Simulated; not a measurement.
# B2Co2Pr, a composed functional +U: a self-consistent calculation at fixed positions

Program: an electronic-structure code (development build), plane waves with its own PAW datasets. The cell is a known structure type with other elements put in, at an estimated volume. It was generated, and needn't be a real material.

## Input

Lengths are in Å, energies in eV and positions fractional. Keys for the starting density, mixing and convergence are left out.

```yaml
crystal:
  lattice:
    - [0.0, 3.692357, 0.0]
    - [3.692357, 0.0, 0.0]
    - [1.846179, 1.846179, -4.391232]
  atoms:
    - { symbol: B, position: [0.3708, 0.3708, 0.2584] }
    - { symbol: B, position: [0.6292, 0.6292, 0.7416] }
    - { symbol: Co, position: [0.25, 0.75, 0.5] }
    - { symbol: Co, position: [0.75, 0.25, 0.5] }
    - { symbol: Pr, position: [0.0, 0.0, 0.0] }
kpoints:
  mp_grid: { grid: [5, 5, 4], shift: [0.5, 0.5, 0.0] }
magnetization:
  spin_polarized: false
scf:
  occupations: { method: fermi_dirac, width: 0.0136 }
hamiltonian:
  pseudopotentials: { kind: paw }
  xc: { exchange: r2scan, correlation: pbesol }
  hubbard:
    projectors: all-electron-ortho-atomic
    sites:
      - { species: Co, l: d, u_eff: 3.76 }
      - { species: Pr, l: f, u_eff: 7.34 }
basis:
  ecutwfc: 500
```

## Result

- Free energy: -17537.4661 eV per cell, -3507.4932 eV per atom (its zero depends on the PAW datasets)
- Energy extrapolated to zero smearing: -17537.4655 eV per cell
- Valence electrons: 53
- k-points at the start of the run: 33
- Spin: not polarised

Electrons near each atom are the smooth valence density's integral over a sphere (radii in Å: B 1.15, Co 1.39, Pr 1.40). The spheres may overlap, only waves up to 11 Å⁻¹ are summed, and the values aren't ionic charges.

| Atom | Electrons |
|---|---|
| B 1 | 2.82 |
| B 2 | 2.82 |
| Co 3 | 17.33 |
| Co 4 | 17.33 |
| Pr 5 | 10.51 |

Eigenvalues of the Hubbard occupation matrices (for one spin):

- Co 3 3d: 0.60 0.82 0.84 0.84 0.86
- Co 4 3d: 0.60 0.82 0.84 0.84 0.86
- Pr 5 4f: 0.01 0.01 0.01 0.01 0.01 0.01 0.99

Long-wave Fourier components of the smooth valence density, as its integral over the cell times exp(-iG·r), in electrons:

| h k l | d, Å | Re | Im |
|---|---|---|---|
| 0 0 1 | 4.391 | -21.2 | 0.00 |
| 0 1 0 | 3.404 | 4.31 | 0.00 |
| 1 0 0 | 3.404 | 4.31 | 0.00 |
| 0 1 1 | 3.404 | 4.31 | 0.00 |
| 1 0 1 | 3.404 | 4.31 | 0.00 |
| 1 -1 0 | 2.611 | -16.9 | 0.00 |
| 1 1 1 | 2.611 | -16.9 | 0.00 |
| 0 1 2 | 2.294 | 4.60 | 0.00 |
| 0 1 -1 | 2.294 | 4.60 | 0.00 |
| 1 0 2 | 2.294 | 4.60 | 0.00 |
| 1 0 -1 | 2.294 | 4.60 | 0.00 |
| 1 1 0 | 2.244 | 24.3 | 0.00 |
| 1 1 2 | 2.244 | 24.3 | 0.00 |
| 1 -1 1 | 2.244 | 24.3 | 0.00 |

This state isn't known to be the ground state.
